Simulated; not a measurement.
# YBe2Ge2, r2SCAN: a self-consistent calculation at fixed positions

Program: an electronic-structure code (development build), plane waves with its own PAW datasets. The cell is a known structure type with other elements put in, at an estimated volume. It was generated, and needn't be a real material.

## Input

Lengths are in Å, energies in eV and positions fractional. Keys for the starting density, mixing and convergence are left out.

```yaml
crystal:
  lattice:
    - [0.0, 4.031554, 0.0]
    - [4.031554, 0.0, 0.0]
    - [2.015777, 2.015777, -4.693302]
  atoms:
    - { symbol: "Y", position: [0.0, 0.0, 0.0] }
    - { symbol: Be, position: [0.75, 0.25, 0.5] }
    - { symbol: Be, position: [0.25, 0.75, 0.5] }
    - { symbol: Ge, position: [0.371, 0.371, 0.258] }
    - { symbol: Ge, position: [0.629, 0.629, 0.742] }
kpoints:
  mp_grid: { grid: [5, 5, 4], shift: [0.5, 0.5, 0.5] }
magnetization:
  spin_polarized: false
scf:
  occupations: { method: fermi_dirac }
  lower_state_search: "off"
hamiltonian:
  pseudopotentials: { kind: paw }
  xc: r2scan
basis:
  ecutwfc: 500
```

## Result

- Free energy: -12653.7040 eV per cell, -2530.7408 eV per atom (its zero depends on the PAW datasets)
- Energy extrapolated to zero smearing: -12653.6643 eV per cell
- Valence electrons: 43
- k-points at the start of the run: 30
- Spin: not polarised

Electrons near each atom are the smooth valence density's integral over a sphere (radii in Å: Y 1.40, Be 1.31, Ge 1.40). The spheres may overlap, only waves up to 11 Å⁻¹ are summed, and the values aren't ionic charges.

| Atom | Electrons |
|---|---|
| Y 1 | 8.94 |
| Be 2 | 2.03 |
| Be 3 | 2.03 |
| Ge 4 | 13.35 |
| Ge 5 | 13.35 |

Long-wave Fourier components of the smooth valence density, as its integral over the cell times exp(-iG·r), in electrons:

| h k l | d, Å | Re | Im |
|---|---|---|---|
| 0 0 1 | 4.693 | 4.09 | 0.00 |
| 0 1 0 | 3.704 | -8.45 | 0.00 |
| 0 1 1 | 3.704 | -8.45 | 0.00 |
| 1 0 0 | 3.704 | -8.45 | 0.00 |
| 1 0 1 | 3.704 | -8.45 | 0.00 |
| 1 1 1 | 2.851 | 22.7 | 0.00 |
| 1 -1 0 | 2.851 | 22.7 | 0.00 |
| 0 1 2 | 2.472 | 17.1 | 0.00 |
| 0 1 -1 | 2.472 | 17.1 | 0.00 |
| 1 0 2 | 2.472 | 17.1 | 0.00 |
| 1 0 -1 | 2.472 | 17.1 | 0.00 |
| 1 1 0 | 2.437 | 3.59 | 0.00 |
| 1 1 2 | 2.437 | 3.60 | 0.00 |
| 1 -1 1 | 2.437 | 3.59 | 0.00 |

This state isn't known to be the ground state.
